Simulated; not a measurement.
# TbCa, BLYP: a self-consistent calculation at fixed positions

Program: an electronic-structure code (development build), plane waves with its own PAW datasets. The cell is a known structure type with other elements put in, at an estimated volume. It was generated, and needn't be a real material.

## Input

Lengths are in Å, energies in eV and positions fractional. Keys for the starting density, mixing and convergence are left out.

```yaml
crystal:
  lattice:
    - [1.912495, 3.312532, 0.0]
    - [-1.912495, 3.312532, 0.0]
    - [0.0, 0.0, 3.629837]
  atoms:
    - { symbol: Tb, position: [0.3333, 0.3334, 0.5] }
    - { symbol: Ca, position: [0.0, 0.0, 0.0] }
kpoints:
  mp_grid: { grid: [5, 5, 5], shift: [0.0, 0.0, 0.0] }
magnetization:
  spin_polarized: false
scf:
  occupations: { method: fermi_dirac }
  lower_state_search: "off"
hamiltonian:
  pseudopotentials: { kind: paw }
  xc: blyp
basis:
  ecutwfc: 420
```

## Result

- Free energy: -11780.5580 eV per cell, -5890.2790 eV per atom (its zero depends on the PAW datasets)
- Energy extrapolated to zero smearing: -11780.2083 eV per cell
- Valence electrons: 29
- k-points at the start of the run: 27
- Spin: not polarised

Electrons near each atom are the smooth valence density's integral over a sphere (radii in Å: Tb 1.40, Ca 1.40). The spheres may overlap, only waves up to 11 Å⁻¹ are summed, and the values aren't ionic charges.

| Atom | Electrons |
|---|---|
| Tb 1 | 17.22 |
| Ca 2 | 8.95 |

Long-wave Fourier components of the smooth valence density, as its integral over the cell times exp(-iG·r), in electrons:

| h k l | d, Å | Re | Im |
|---|---|---|---|
| 0 0 1 | 3.630 | -6.72 | 0.00 |
| 0 1 0 | 3.312 | -0.18 | -10.8 |
| 1 1 0 | 3.312 | -0.17 | 10.8 |
| 1 0 0 | 3.312 | -0.17 | -10.8 |
| 0 1 1 | 2.447 | 9.46 | 8.42 |
| 0 1 -1 | 2.447 | 9.46 | 8.42 |
| 1 0 1 | 2.447 | 9.46 | 8.43 |
| 1 0 -1 | 2.447 | 9.46 | 8.43 |
| 1 1 1 | 2.447 | 9.46 | -8.43 |
| 1 1 -1 | 2.447 | 9.46 | -8.43 |
| 1 2 0 | 1.913 | 10.7 | 0.00 |
| 1 -1 0 | 1.913 | 10.7 | 0.00 |
| 2 1 0 | 1.913 | 10.7 | 0.00 |
| 0 0 2 | 1.815 | 9.92 | 0.00 |

A later search on this cell and these settings reached a state 4.9 meV per atom lower, so the state above isn't the ground state.
